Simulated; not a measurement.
# CrF6Zr, HSE06: a self-consistent calculation at fixed positions

Program: an electronic-structure code (development build), plane waves with its own PAW datasets. The cell is a known structure type with other elements put in, at an estimated volume. It was generated, and needn't be a real material.

## Input

Lengths are in Å, energies in eV and positions fractional. Keys for the starting density, mixing and convergence are left out.

```yaml
crystal:
  lattice:
    - [5.09696, 0.0, 0.0]
    - [-2.54848, 4.414101, 0.0]
    - [0.0, -2.942731, 4.386129]
  atoms:
    - { symbol: Cr, position: [0.0, 0.0, 0.0] }
    - { symbol: F, position: [0.245, 0.9, 0.76] }
    - { symbol: F, position: [0.86, 0.105, 0.76] }
    - { symbol: F, position: [0.655, 0.515, 0.76] }
    - { symbol: F, position: [0.755, 0.1, 0.24] }
    - { symbol: F, position: [0.14, 0.895, 0.24] }
    - { symbol: F, position: [0.345, 0.485, 0.24] }
    - { symbol: Zr, position: [0.5, 0.0, 0.5] }
kpoints:
  mp_grid: { grid: [3, 3, 3], shift: [0, 0, 0] }
magnetization:
  spin_polarized: false
scf:
  occupations: { method: fermi_dirac }
hamiltonian:
  pseudopotentials: { kind: paw }
  xc: hse06
basis:
  ecutwfc: 420
```

## Result

The hybrid ran on the mesh above. Its free energy and density were then corrected to a 4×5×4 mesh, by adding the change that a PBE run showed between the two meshes.

- Free energy: -12416.8257 eV per cell, -1552.1032 eV per atom (its zero depends on the PAW datasets)
- Valence electrons: 68
- k-points at the start of the run: 6
- Spin: not polarised

Electrons near each atom are the smooth valence density's integral over a sphere (radii in Å: Cr 1.40, F 0.96, Zr 1.40). The spheres may overlap, only waves up to 11 Å⁻¹ are summed, and the values aren't ionic charges.

| Atom | Electrons |
|---|---|
| Cr 1 | 15.14 |
| F 2 | 6.87 |
| F 3 | 6.87 |
| F 4 | 6.87 |
| F 5 | 6.87 |
| F 6 | 6.87 |
| F 7 | 6.87 |
| Zr 8 | 10.86 |

Long-wave Fourier components of the smooth valence density, as its integral over the cell times exp(-iG·r), in electrons:

| h k l | d, Å | Re | Im |
|---|---|---|---|
| 0 0 1 | 4.386 | 5.58 | 0.00 |
| 0 1 -1 | 4.185 | 4.62 | 0.00 |
| 1 0 0 | 4.185 | 4.62 | 0.00 |
| 1 -1 0 | 4.185 | 4.62 | 0.00 |
| 0 1 0 | 3.666 | 24.7 | 0.00 |
| 1 0 -1 | 3.666 | 24.7 | 0.00 |
| 1 -1 1 | 3.666 | 24.7 | 0.00 |
| 1 0 1 | 2.638 | 7.50 | 0.00 |
| 1 -1 -1 | 2.638 | 7.50 | 0.00 |
| 0 1 -2 | 2.638 | 7.50 | 0.00 |
| 1 1 -1 | 2.549 | 0.15 | 0.00 |
| 1 -2 1 | 2.549 | 0.15 | 0.00 |
| 2 -1 0 | 2.549 | 0.15 | 0.00 |
| 0 1 1 | 2.260 | 3.22 | 0.00 |

This state isn't known to be the ground state.
